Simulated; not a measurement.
# S4MgGa2, PBEsol with spin-orbit coupling: a self-consistent calculation at fixed positions

Program: an electronic-structure code (development build), plane waves with its own PAW datasets. The cell is a known structure type with other elements put in, at an estimated volume. It was generated, and needn't be a real material.

## Input

Lengths are in Å, energies in eV and positions fractional. Keys for the starting density, mixing and convergence are left out.

```yaml
crystal:
  lattice:
    - [0.0, 5.477808, 0.0]
    - [5.477808, 0.0, 0.0]
    - [2.738904, 2.738904, -5.192144]
  atoms:
    - { symbol: S, position: [0.382, 0.361, 0.766] }
    - { symbol: S, position: [0.639, 0.148, 0.234] }
    - { symbol: S, position: [0.852, 0.873, 0.766] }
    - { symbol: S, position: [0.127, 0.618, 0.234] }
    - { symbol: Mg, position: [0.25, 0.75, 0.5] }
    - { symbol: Ga, position: [0.75, 0.25, 0.5] }
    - { symbol: Ga, position: [0.0, 0.0, 0.0] }
kpoints:
  mp_grid: { grid: [4, 4, 4], shift: [0.0, 0.0, 0.0] }
magnetization:
  noncollinear: true
  spin_orbit: true
scf:
  occupations: { method: fermi_dirac }
hamiltonian:
  pseudopotentials: { kind: paw_fr }
  xc: pbesol
basis:
  ecutwfc: 420
```

## Result

- Free energy: -12944.5870 eV per cell, -1849.2267 eV per atom (its zero depends on the PAW datasets)
- Energy extrapolated to zero smearing: -12944.5870 eV per cell
- Valence electrons: 60
- k-points at the start of the run: 14
- Spin: spinor wavefunctions, with every site's spin moment under 0.01 μB

Electrons near each atom are the smooth valence density's integral over a sphere (radii in Å: S 1.32, Mg 1.40, Ga 1.40). The spheres may overlap, only waves up to 11 Å⁻¹ are summed, and the values aren't ionic charges.

| Atom | Electrons |
|---|---|
| S 1 | 5.35 |
| S 2 | 5.35 |
| S 3 | 5.35 |
| S 4 | 5.35 |
| Mg 5 | 9.11 |
| Ga 6 | 12.27 |
| Ga 7 | 12.27 |

Long-wave Fourier components of the smooth valence density, as the integral over the cell of the density times exp(-iG·r), in electrons:

| h k l | d, Å | Re | Im |
|---|---|---|---|
| 0 0 1 | 5.192 | -6.66 | 0.00 |
| 0 1 0 | 4.845 | 10.5 | -3.34 |
| 0 1 1 | 4.845 | 10.5 | 3.34 |
| 1 0 0 | 4.845 | 10.5 | 3.34 |
| 1 0 1 | 4.845 | 10.5 | -3.34 |
| 1 1 1 | 3.873 | -7.75 | 0.00 |
| 1 -1 0 | 3.873 | -7.75 | 0.00 |
| 1 1 0 | 3.105 | 25.5 | 11.1 |
| 1 1 2 | 3.105 | 25.5 | -11.1 |
| 1 -1 1 | 3.105 | 25.5 | 11.1 |
| 1 -1 -1 | 3.105 | 25.5 | -11.1 |
| 0 1 2 | 2.926 | 8.91 | -1.30 |
| 0 1 -1 | 2.926 | 8.91 | 1.30 |
| 1 0 2 | 2.926 | 8.91 | 1.30 |

This state isn't known to be the ground state.
